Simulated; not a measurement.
# BiRb2NaF6, PBE: a self-consistent calculation at fixed positions

Program: an electronic-structure code (development build), plane waves with its own PAW datasets. The cell is strained, with displaced atoms. It was generated, and needn't be a real material.

## Input

Lengths are in Å, energies in eV and positions fractional. Keys for the starting density, mixing and convergence are left out.

```yaml
crystal:
  lattice:
    - [-0.060188, 4.384957, 4.361726]
    - [4.373001, -0.027335, 4.328873]
    - [4.410302, 4.389405, -0.064637]
  atoms:
    - { symbol: Bi, position: [0.017801, 0.984647, 0.026406] }
    - { symbol: Rb, position: [0.260273, 0.25582, 0.234401] }
    - { symbol: Rb, position: [0.755081, 0.77347, 0.718428] }
    - { symbol: Na, position: [0.451758, 0.540228, 0.500848] }
    - { symbol: F, position: [0.801354, 0.218218, 0.310914] }
    - { symbol: F, position: [0.198014, 0.788732, 0.263855] }
    - { symbol: F, position: [0.165491, 0.768443, 0.810164] }
    - { symbol: F, position: [0.748196, 0.233466, 0.794038] }
    - { symbol: F, position: [0.237895, 0.195991, 0.856947] }
    - { symbol: F, position: [0.764864, 0.755488, 0.213564] }
kpoints:
  mp_grid: { grid: [4, 4, 4], shift: [0.0, 0.0, 0.5] }
magnetization:
  spin_polarized: false
scf:
  occupations: { method: fermi_dirac }
  lower_state_search: "off"
hamiltonian:
  pseudopotentials: { kind: paw }
  xc: pbe
basis:
  ecutwfc: 420
```

## Result

- Free energy: -25273.0264 eV per cell, -2527.3026 eV per atom (its zero depends on the PAW datasets)
- Energy extrapolated to zero smearing: -25273.0264 eV per cell
- Valence electrons: 84
- k-points at the start of the run: 32
- Spin: not polarised

Electrons near each atom are the smooth valence density's integral over a sphere (radii in Å: Bi 1.40, Rb 1.40, Na 1.40, F 0.96). The spheres may overlap, only waves up to 11 Å⁻¹ are summed, and the values aren't ionic charges.

| Atom | Electrons |
|---|---|
| Bi 1 | 13.69 |
| Rb 2 | 7.48 |
| Rb 3 | 7.47 |
| Na 4 | 8.35 |
| F 5 | 6.71 |
| F 6 | 6.87 |
| F 7 | 6.80 |
| F 8 | 6.71 |
| F 9 | 6.82 |
| F 10 | 6.74 |

Long-wave Fourier components of the smooth valence density, as its integral over the cell times exp(-iG·r), in electrons:

| h k l | d, Å | Re | Im |
|---|---|---|---|
| 0 0 1 | 5.122 | 9.60 | -3.45 |
| 1 0 0 | 5.114 | 12.3 | -2.32 |
| 0 1 0 | 5.064 | 11.2 | 3.08 |
| 1 1 1 | 5.022 | -1.27 | -1.33 |
| 0 1 1 | 4.421 | 18.6 | -3.20 |
| 1 0 1 | 4.401 | 15.9 | -7.60 |
| 1 1 0 | 4.377 | 19.0 | 3.19 |
| 1 0 -1 | 3.145 | 15.3 | -2.15 |
| 1 -1 0 | 3.127 | 13.8 | -2.58 |
| 0 1 -1 | 3.115 | 13.8 | -1.59 |
| 1 1 2 | 3.111 | 12.2 | 5.37 |
| 2 1 1 | 3.092 | 9.32 | -1.46 |
| 1 2 1 | 3.076 | 12.2 | -3.24 |
| 1 -1 -1 | 2.681 | 2.32 | -4.88 |

This state isn't known to be the ground state.
